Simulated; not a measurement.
# CrBr3Rb, PBE +U: a self-consistent calculation at fixed positions

Program: an electronic-structure code (development build), plane waves with its own PAW datasets. The cell is a known structure type with other elements put in, at an estimated volume. It was generated, and needn't be a real material.

## Input

Lengths are in Å, energies in eV and positions fractional. Keys for the starting density, mixing and convergence are left out.

```yaml
crystal:
  lattice:
    - [5.3342079, 0.0, 0.0]
    - [0.0, 5.3342079, 0.0]
    - [0.0, 0.0, 5.3342079]
  symmetry: { detect: false, time_reversal: true }
  atoms:
    - { symbol: Cr, position: [0.0, 0.0, 0.0], spin: 4.0 }
    - { symbol: Br, position: [0.5, 0.0, 0.0] }
    - { symbol: Br, position: [0.0, 0.5, 0.0] }
    - { symbol: Br, position: [0.0, 0.0, 0.5] }
    - { symbol: Rb, position: [0.5, 0.5, 0.5] }
kpoints:
  mp_grid: { grid: [4, 4, 4], shift: [0.5, 0.5, 0.5] }
magnetization:
  spin_polarized: true
scf:
  occupations: { method: gaussian, width: 0.0363 }
  lower_state_search: "off"
hamiltonian:
  pseudopotentials: { kind: paw }
  xc: pbe
  hubbard:
    projectors: all-electron-ortho-atomic
    sites: [{ l: d, u_eff: 5.35, site: 0 }]
basis:
  ecutwfc: 420
```

## Result

- Free energy: -14998.1805 eV per cell, -2999.6361 eV per atom (its zero depends on the PAW datasets)
- Energy extrapolated to zero smearing: -14998.1805 eV per cell
- Valence electrons: 44
- k-points at the start of the run: 32
- Spin: collinear
- Total spin moment of the cell: about 4.0 μB

Electrons near each atom are the smooth valence density's integral over a sphere (radii in Å: Cr 1.40, Br 1.40, Rb 1.40). The spheres may overlap, only waves up to 11 Å⁻¹ are summed, and the values aren't ionic charges. The spin moments are the program's own, from other spheres that don't overlap.

| Atom | Electrons | Spin moment, μB |
|---|---|---|
| Cr 1 | 12.89 | 3.85 |
| Br 2 | 6.12 | -0.09 |
| Br 3 | 6.12 | -0.09 |
| Br 4 | 6.12 | -0.09 |
| Rb 5 | 7.43 | 0.00 |

Eigenvalues of the Hubbard occupation matrices (spin up; spin down):

- Cr 1 3d: 0.74 0.74 0.99 0.99 0.99; 0.03 0.03 0.03 0.08 0.08

Long-wave Fourier components of the smooth valence density, as its integral over the cell times exp(-iG·r), in electrons:

| h k l | d, Å | Re | Im |
|---|---|---|---|
| 0 0 1 | 5.334 | 10.6 | 0.00 |
| 0 1 0 | 5.334 | 10.6 | 0.00 |
| 1 0 0 | 5.334 | 10.6 | 0.00 |
| 0 1 1 | 3.772 | 11.8 | 0.00 |
| 0 1 -1 | 3.772 | 11.8 | 0.00 |
| 1 0 1 | 3.772 | 11.8 | 0.00 |
| 1 0 -1 | 3.772 | 11.8 | 0.00 |
| 1 1 0 | 3.772 | 11.8 | 0.00 |
| 1 -1 0 | 3.772 | 11.8 | 0.00 |
| 1 1 1 | 3.080 | -3.82 | 0.00 |
| 1 1 -1 | 3.080 | -3.82 | 0.00 |
| 1 -1 1 | 3.080 | -3.82 | 0.00 |
| 1 -1 -1 | 3.080 | -3.82 | 0.00 |
| 0 0 2 | 2.667 | 18.8 | 0.00 |

This state isn't known to be the ground state.
